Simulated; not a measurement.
# CaAl2Ge2Hg3Tl, PBEsol: a self-consistent calculation at fixed positions

Program: an electronic-structure code (development build), plane waves with its own PAW datasets. The cell is a stack of two films. It was generated, and needn't be a real material.

## Input

Lengths are in Å, energies in eV and positions fractional. Keys for the starting density, mixing and convergence are left out.

```yaml
crystal:
  lattice:
    - [7.156622, 0.065943, 0.038826]
    - [0.042308, 4.348361, 0.092733]
    - [0.042996, 0.160064, 7.882583]
  atoms:
    - { symbol: Ca, position: [0.409209, 0.187632, 0.383514] }
    - { symbol: Al, position: [0.053573, 0.668568, 0.224948] }
    - { symbol: Al, position: [0.795533, 0.173298, 0.081844] }
    - { symbol: Ge, position: [0.687437, 0.647584, 0.225079] }
    - { symbol: Ge, position: [0.160579, 0.157423, 0.072013] }
    - { symbol: Hg, position: [0.088842, 0.046735, 0.847969] }
    - { symbol: Hg, position: [0.850612, 0.572394, 0.645559] }
    - { symbol: Hg, position: [0.590604, 0.029623, 0.872363] }
    - { symbol: Tl, position: [0.353129, 0.514738, 0.637] }
kpoints:
  mp_grid: { grid: [3, 4, 3], shift: [0.5, 0.5, 0.5] }
magnetization:
  spin_polarized: false
scf:
  occupations: { method: fermi_dirac }
  lower_state_search: "off"
hamiltonian:
  pseudopotentials: { kind: paw }
  xc: pbesol
basis:
  ecutwfc: 420
```

## Result

- Free energy: -63644.1432 eV per cell, -7071.5715 eV per atom (its zero depends on the PAW datasets)
- Energy extrapolated to zero smearing: -63644.0921 eV per cell
- Valence electrons: 117
- k-points at the start of the run: 18
- Spin: not polarised

Electrons near each atom are the smooth valence density's integral over a sphere (radii in Å: Ca 1.40, Al 1.40, Ge 1.40, Hg 1.40, Tl 1.40). The spheres may overlap, only waves up to 11 Å⁻¹ are summed, and the values aren't ionic charges.

| Atom | Electrons |
|---|---|
| Ca 1 | 8.52 |
| Al 2 | 1.94 |
| Al 3 | 2.29 |
| Ge 4 | 12.90 |
| Ge 5 | 14.23 |
| Hg 6 | 19.13 |
| Hg 7 | 18.47 |
| Hg 8 | 18.61 |
| Tl 9 | 11.30 |

Long-wave Fourier components of the smooth valence density, as its integral over the cell times exp(-iG·r), in electrons:

| h k l | d, Å | Re | Im |
|---|---|---|---|
| 0 0 1 | 7.877 | 14.3 | 23.8 |
| 1 0 0 | 7.155 | 1.35 | 3.55 |
| 1 0 1 | 5.324 | 7.13 | 4.22 |
| 1 0 -1 | 5.269 | 6.79 | -13.8 |
| 0 1 0 | 4.345 | 9.05 | -6.69 |
| 0 0 2 | 3.938 | -14.0 | -0.85 |
| 0 1 1 | 3.873 | 35.8 | -4.49 |
| 1 1 0 | 3.745 | -22.8 | -15.8 |
| 0 1 -1 | 3.740 | 33.6 | -19.0 |
| 1 -1 0 | 3.684 | 23.4 | -14.7 |
| 2 0 0 | 3.578 | -3.89 | -15.6 |
| 1 0 2 | 3.466 | 5.16 | -26.8 |
| 1 1 1 | 3.437 | -5.52 | -6.87 |
| 1 0 -2 | 3.436 | -2.70 | -1.57 |

This state isn't known to be the ground state.
